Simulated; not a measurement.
# Cr3O8K, r2SCAN: a self-consistent calculation at fixed positions

Program: an electronic-structure code (development build), plane waves with its own PAW datasets. The cell is a slab in vacuum. It was generated, and needn't be a real material.

## Input

Lengths are in Å, energies in eV and positions fractional. Keys for the starting density, mixing and convergence are left out.

```yaml
crystal:
  lattice:
    - [4.99322, 0.0, 0.0]
    - [2.167214, -4.695011, 0.0]
    - [0.0, 0.0, 23.3799851]
  atoms:
    - { symbol: Cr, position: [0.665761, 0.664285, 0.50386682] }
    - { symbol: Cr, position: [0.3941, 0.389881, 0.36355883] }
    - { symbol: O, position: [0.23541, 0.246692, 0.42110991] }
    - { symbol: O, position: [0.807474, 0.80693, 0.44730337] }
    - { symbol: Cr, position: [0.022925, 0.02533, 0.43163827] }
    - { symbol: K, position: [0.062015, 0.068007, 0.60175834] }
    - { symbol: O, position: [0.817055, 0.312116, 0.49369928] }
    - { symbol: O, position: [0.733774, 0.233912, 0.37433391] }
    - { symbol: O, position: [0.242067, 0.744557, 0.37588909] }
    - { symbol: O, position: [0.301403, 0.814487, 0.49263978] }
    - { symbol: O, position: [0.741491, 0.748606, 0.57029551] }
    - { symbol: O, position: [0.376872, 0.397074, 0.63644117] }
kpoints:
  mp_grid: { grid: [4, 4, 1], shift: [0.5, 0.5, 0.0] }
magnetization:
  spin_polarized: false
scf:
  occupations: { method: fermi_dirac, width: 0.0769 }
  lower_state_search: "off"
hamiltonian:
  pseudopotentials: { kind: paw }
  xc: r2scan
efield:
  axis: 3
  dipole_correction: true
basis:
  ecutwfc: 500
```

## Result

- Free energy: -16232.4594 eV per cell, -1352.7049 eV per atom (its zero depends on the PAW datasets)
- Energy extrapolated to zero smearing: -16232.2492 eV per cell
- Valence electrons: 99
- k-points at the start of the run: 8
- Spin: not polarised

Electrons near each atom are the smooth valence density's integral over a sphere (radii in Å: Cr 1.40, O 0.95, K 1.40). The spheres may overlap, only waves up to 11 Å⁻¹ are summed, and the values aren't ionic charges.

| Atom | Electrons |
|---|---|
| Cr 1 | 15.86 |
| Cr 2 | 15.29 |
| O 3 | 5.61 |
| O 4 | 5.65 |
| Cr 5 | 14.30 |
| K 6 | 7.79 |
| O 7 | 5.72 |
| O 8 | 5.85 |
| O 9 | 5.72 |
| O 10 | 5.72 |
| O 11 | 5.56 |
| O 12 | 5.22 |

Long-wave Fourier components of the smooth valence density, as its integral over the cell times exp(-iG·r), in electrons:

| h k l | d, Å | Re | Im |
|---|---|---|---|
| 0 0 1 | 23.380 | -83.3 | -17.2 |
| 0 0 2 | 11.690 | 45.4 | 25.7 |
| 0 0 3 | 7.793 | -6.33 | -22.5 |
| 0 0 4 | 5.845 | -15.1 | 12.0 |
| 0 1 0 | 4.695 | 0.83 | -0.29 |
| 0 0 5 | 4.676 | 13.8 | -2.14 |
| 0 1 1 | 4.603 | -8.31 | -2.73 |
| 0 1 -1 | 4.603 | 2.59 | -5.03 |
| 1 0 0 | 4.534 | 1.17 | -0.39 |
| 1 0 1 | 4.451 | -8.22 | -1.89 |
| 1 0 -1 | 4.451 | 1.72 | -5.59 |
| 0 1 2 | 4.357 | 14.9 | 13.6 |
| 0 1 -2 | 4.357 | -1.80 | 13.1 |
| 1 1 0 | 4.278 | 16.2 | -4.82 |

This state isn't known to be the ground state.
